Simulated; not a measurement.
# YN, BLYP: a self-consistent calculation at fixed positions

Program: an electronic-structure code (development build), plane waves with its own PAW datasets. The cell is a known structure type with other elements put in, at an estimated volume. It was generated, and needn't be a real material.

## Input

Lengths are in Å, energies in eV and positions fractional. Keys for the starting density, mixing and convergence are left out.

```yaml
crystal:
  lattice:
    - [0.0, 2.492043, 2.492043]
    - [2.492043, 0.0, 2.492043]
    - [2.492043, 2.492043, 0.0]
  atoms:
    - { symbol: "Y", position: [0.0, 0.0, 0.0] }
    - { symbol: "N", position: [0.5, 0.5, 0.5] }
kpoints:
  mp_grid: { grid: [6, 6, 6], shift: [0.0, 0.0, 0.0] }
magnetization:
  spin_polarized: false
scf:
  occupations: { method: fermi_dirac }
  lower_state_search: "off"
hamiltonian:
  pseudopotentials: { kind: paw }
  xc: blyp
basis:
  ecutwfc: 420
```

## Result

- Free energy: -4250.1909 eV per cell, -2125.0954 eV per atom (its zero depends on the PAW datasets)
- Energy extrapolated to zero smearing: -4250.1897 eV per cell
- Valence electrons: 16
- k-points at the start of the run: 16
- Spin: not polarised

Electrons near each atom are the smooth valence density's integral over a sphere (radii in Å: Y 1.40, N 1.02). The spheres may overlap, only waves up to 11 Å⁻¹ are summed, and the values aren't ionic charges.

| Atom | Electrons |
|---|---|
| Y 1 | 8.95 |
| N 2 | 4.82 |

Long-wave Fourier components of the smooth valence density, as its integral over the cell times exp(-iG·r), in electrons:

| h k l | d, Å | Re | Im |
|---|---|---|---|
| 0 0 1 | 2.878 | 1.61 | 0.00 |
| 0 1 0 | 2.878 | 1.61 | 0.00 |
| 1 0 0 | 2.878 | 1.61 | 0.00 |
| 1 1 1 | 2.878 | 1.61 | 0.00 |
| 0 1 1 | 2.492 | 7.14 | 0.00 |
| 1 0 1 | 2.492 | 7.14 | 0.00 |
| 1 1 0 | 2.492 | 7.14 | 0.00 |
| 0 1 -1 | 1.762 | 3.64 | 0.00 |
| 1 0 -1 | 1.762 | 3.64 | 0.00 |
| 1 1 2 | 1.762 | 3.64 | 0.00 |
| 1 2 1 | 1.762 | 3.64 | 0.00 |
| 1 -1 0 | 1.762 | 3.64 | 0.00 |
| 2 1 1 | 1.762 | 3.64 | 0.00 |
| 0 1 2 | 1.503 | 0.30 | 0.00 |

This state isn't known to be the ground state.
